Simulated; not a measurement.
# O6Ti2La2, PBE +U: a self-consistent calculation at fixed positions

Program: an electronic-structure code (development build), plane waves with its own PAW datasets. The cell is a slab in vacuum. It was generated, and needn't be a real material.

## Input

Lengths are in Å, energies in eV and positions fractional. Keys for the starting density, mixing and convergence are left out.

```yaml
crystal:
  lattice:
    - [3.800669, 0.0, 0.0]
    - [0.071675, 5.411862, 0.0]
    - [0.0, 0.0, 16.011315]
  atoms:
    - { symbol: O, position: [0.474746, 0.139589, 0.038851], spin: 0.6 }
    - { symbol: O, position: [0.506881, 0.636227, 0.207733], spin: 0.6 }
    - { symbol: O, position: [0.507212, 0.612378, 0.03691], spin: 0.6 }
    - { symbol: O, position: [0.515488, 0.115326, 0.200126], spin: 0.6 }
    - { symbol: O, position: [0.004219, 0.860985, 0.141495], spin: 0.6 }
    - { symbol: O, position: [0.028703, 0.311414, 0.282037], spin: 0.6 }
    - { symbol: Ti, position: [0.478915, 0.890542, 0.123893], spin: 0.73 }
    - { symbol: Ti, position: [0.501065, 0.357574, 0.285871], spin: -0.73 }
    - { symbol: La, position: [0.044377, 0.366396, 0.125386], spin: 0.6 }
    - { symbol: La, position: [0.031782, 0.863369, 0.282963], spin: 0.6 }
kpoints:
  mp_grid: { grid: [5, 4, 1], shift: [0.5, 0.0, 0.0] }
magnetization:
  spin_polarized: true
scf:
  occupations: { method: methfessel_paxton, width: 0.1672 }
  lower_state_search: "off"
hamiltonian:
  pseudopotentials: { kind: paw }
  xc: pbe
  hubbard:
    projectors: all-electron-ortho-atomic
    sites: [{ species: Ti, l: d, u_eff: 5.54 }]
basis:
  ecutwfc: 420
```

## Result

- Free energy: -20903.7365 eV per cell, -2090.3736 eV per atom (its zero depends on the PAW datasets)
- Valence electrons: 82
- Spin: collinear
- Total spin moment of the cell: about -2.0 μB

Electrons near each atom are the smooth valence density's integral over a sphere (radii in Å: O 0.95, Ti 1.40, La 1.40). The spheres may overlap, only waves up to 11 Å⁻¹ are summed, and the values aren't ionic charges. The spin moments are the program's own, from other spheres that don't overlap.

| Atom | Electrons | Spin moment, μB |
|---|---|---|
| O 1 | 5.56 | 0.16 |
| O 2 | 5.82 | -0.01 |
| O 3 | 5.48 | 0.28 |
| O 4 | 5.95 | -0.01 |
| O 5 | 5.86 | 0.01 |
| O 6 | 5.85 | 0.03 |
| Ti 7 | 12.72 | -0.03 |
| Ti 8 | 11.88 | -0.74 |
| La 9 | 8.24 | -0.01 |
| La 10 | 8.37 | -0.14 |

Long-wave Fourier components of the smooth valence density, as its integral over the cell times exp(-iG·r), in electrons:

| h k l | d, Å | Re | Im |
|---|---|---|---|
| 0 0 1 | 16.011 | 28.7 | -61.9 |
| 0 0 2 | 8.006 | -24.0 | -26.6 |
| 0 1 0 | 5.412 | 2.63 | -2.39 |
| 0 0 3 | 5.337 | -3.38 | 3.59 |
| 0 1 1 | 5.127 | 1.61 | 2.46 |
| 0 1 -1 | 5.127 | 7.35 | 5.71 |
| 0 1 2 | 4.484 | 9.03 | -3.33 |
| 0 1 -2 | 4.484 | -5.94 | 12.3 |
| 0 0 4 | 4.003 | 3.93 | -11.9 |
| 1 0 0 | 3.800 | -16.3 | -4.66 |
| 0 1 3 | 3.800 | -1.16 | -14.7 |
| 0 1 -3 | 3.800 | -15.1 | -2.88 |
| 1 0 1 | 3.698 | -15.0 | 6.36 |
| 1 0 -1 | 3.698 | -8.37 | -10.2 |

This state isn't known to be the ground state.
